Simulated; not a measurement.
# Nb2Ru5, r2SCAN: a self-consistent calculation at fixed positions

Program: an electronic-structure code (development build), plane waves with its own PAW datasets. The cell is a crystal's, with a point defect. It was generated, and needn't be a real material.

## Input

Lengths are in Å, energies in eV and positions fractional. Keys for the starting density, mixing and convergence are left out.

```yaml
crystal:
  lattice:
    - [3.972941, -0.145048, -4.165152]
    - [-0.075938, 4.088709, 0.06911]
    - [3.792435, -0.006828, 3.984645]
  atoms:
    - { symbol: Nb, position: [0.013156, 0.985635, 0.01323] }
    - { symbol: Nb, position: [0.456104, 0.035725, 0.577658] }
    - { symbol: Ru, position: [0.249062, 0.528968, 0.77242] }
    - { symbol: Ru, position: [0.740271, 0.450088, 0.235565] }
    - { symbol: Ru, position: [0.499422, 0.01601, 0.003249] }
    - { symbol: Ru, position: [0.258341, 0.439497, 0.3106] }
    - { symbol: Ru, position: [0.780326, 0.517733, 0.743686] }
kpoints:
  mp_grid: { grid: [3, 5, 4], shift: [0.0, 0.0, 0.0] }
magnetization:
  spin_polarized: false
scf:
  occupations: { method: fermi_dirac }
  lower_state_search: "off"
hamiltonian:
  pseudopotentials: { kind: paw }
  xc: r2scan
basis:
  ecutwfc: 500
```

## Result

- Free energy: -38576.9179 eV per cell, -5510.9883 eV per atom (its zero depends on the PAW datasets)
- Energy extrapolated to zero smearing: -38576.7701 eV per cell
- Valence electrons: 106
- k-points at the start of the run: 31
- Spin: not polarised

Electrons near each atom are the smooth valence density's integral over a sphere (radii in Å: Nb 1.40, Ru 1.40). The spheres may overlap, only waves up to 11 Å⁻¹ are summed, and the values aren't ionic charges.

| Atom | Electrons |
|---|---|
| Nb 1 | 11.16 |
| Nb 2 | 11.54 |
| Ru 3 | 15.29 |
| Ru 4 | 15.00 |
| Ru 5 | 15.32 |
| Ru 6 | 15.12 |
| Ru 7 | 15.02 |

Long-wave Fourier components of the smooth valence density, as its integral over the cell times exp(-iG·r), in electrons:

| h k l | d, Å | Re | Im |
|---|---|---|---|
| 1 0 0 | 5.744 | -12.3 | -4.10 |
| 0 0 1 | 5.495 | 12.3 | 4.66 |
| 0 1 0 | 4.085 | -17.0 | -7.11 |
| 1 0 -1 | 4.070 | 2.30 | 5.63 |
| 1 0 1 | 3.878 | 5.96 | 3.85 |
| 1 -1 0 | 3.411 | -10.9 | -6.94 |
| 0 1 -1 | 3.285 | 22.0 | 1.49 |
| 0 1 1 | 3.272 | 3.86 | 3.42 |
| 1 1 0 | 3.252 | -11.1 | 1.18 |
| 1 -1 -1 | 2.931 | -0.41 | 5.27 |
| 2 0 0 | 2.872 | -15.2 | 5.69 |
| 1 -1 1 | 2.866 | 0.44 | -8.47 |
| 1 1 -1 | 2.837 | 4.82 | 3.80 |
| 1 1 1 | 2.762 | 3.64 | -6.11 |

This state isn't known to be the ground state.
